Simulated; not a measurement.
# Ge2Mn2Dy, r2SCAN: a self-consistent calculation at fixed positions

Program: an electronic-structure code (development build), plane waves with its own PAW datasets. The cell is a known structure type with other elements put in, then strained and with its atoms displaced. It was generated, and needn't be a real material.

## Input

Lengths are in Å, energies in eV and positions fractional. Keys for the starting density, mixing and convergence are left out.

```yaml
crystal:
  lattice:
    - [0.055839, 4.214156, 0.081298]
    - [3.981969, 0.055839, 0.030173]
    - [1.979066, 2.027659, -5.194899]
  atoms:
    - { symbol: Ge, position: [0.385763, 0.409008, 0.216596] }
    - { symbol: Ge, position: [0.624005, 0.62362, 0.776959] }
    - { symbol: Mn, position: [0.840753, 0.293448, 0.477741] }
    - { symbol: Mn, position: [0.184218, 0.752712, 0.537376] }
    - { symbol: Dy, position: [0.05414, 0.941516, 0.982161] }
kpoints:
  mp_grid: { grid: [5, 5, 4], shift: [0.5, 0.5, 0.0] }
magnetization:
  spin_polarized: false
scf:
  occupations: { method: fermi_dirac }
  lower_state_search: standard
hamiltonian:
  pseudopotentials: { kind: paw }
  xc: r2scan
basis:
  ecutwfc: 500
```

## Result

- Free energy: -27026.4583 eV per cell, -5405.2917 eV per atom (its zero depends on the PAW datasets)
- Energy extrapolated to zero smearing: -27026.2481 eV per cell
- Valence electrons: 78
- k-points at the start of the run: 51
- Spin: not polarised

Electrons near each atom are the smooth valence density's integral over a sphere (radii in Å: Ge 1.40, Mn 1.40, Dy 1.40). The spheres may overlap, only waves up to 11 Å⁻¹ are summed, and the values aren't ionic charges.

| Atom | Electrons |
|---|---|
| Ge 1 | 13.37 |
| Ge 2 | 13.44 |
| Mn 3 | 14.61 |
| Mn 4 | 14.64 |
| Dy 5 | 17.88 |

Long-wave Fourier components of the smooth valence density, as its integral over the cell times exp(-iG·r), in electrons:

| h k l | d, Å | Re | Im |
|---|---|---|---|
| 0 0 1 | 5.247 | -4.69 | 3.20 |
| 1 0 0 | 3.962 | 9.18 | -5.41 |
| 1 0 1 | 3.856 | -10.5 | -2.26 |
| 0 1 0 | 3.740 | -6.37 | 7.44 |
| 0 1 1 | 3.704 | -5.01 | 8.32 |
| 1 1 1 | 2.932 | 13.4 | 4.60 |
| 1 -1 0 | 2.855 | 9.15 | -7.82 |
| 1 0 -1 | 2.744 | 7.94 | -5.29 |
| 0 1 -1 | 2.647 | 25.3 | 1.31 |
| 1 0 2 | 2.640 | 21.3 | -1.66 |
| 0 0 2 | 2.624 | 11.9 | 0.16 |
| 0 1 2 | 2.609 | 22.6 | 4.65 |
| 1 1 0 | 2.602 | 28.8 | -3.44 |
| 1 -1 -1 | 2.525 | 25.0 | -6.14 |

This state isn't known to be the ground state.
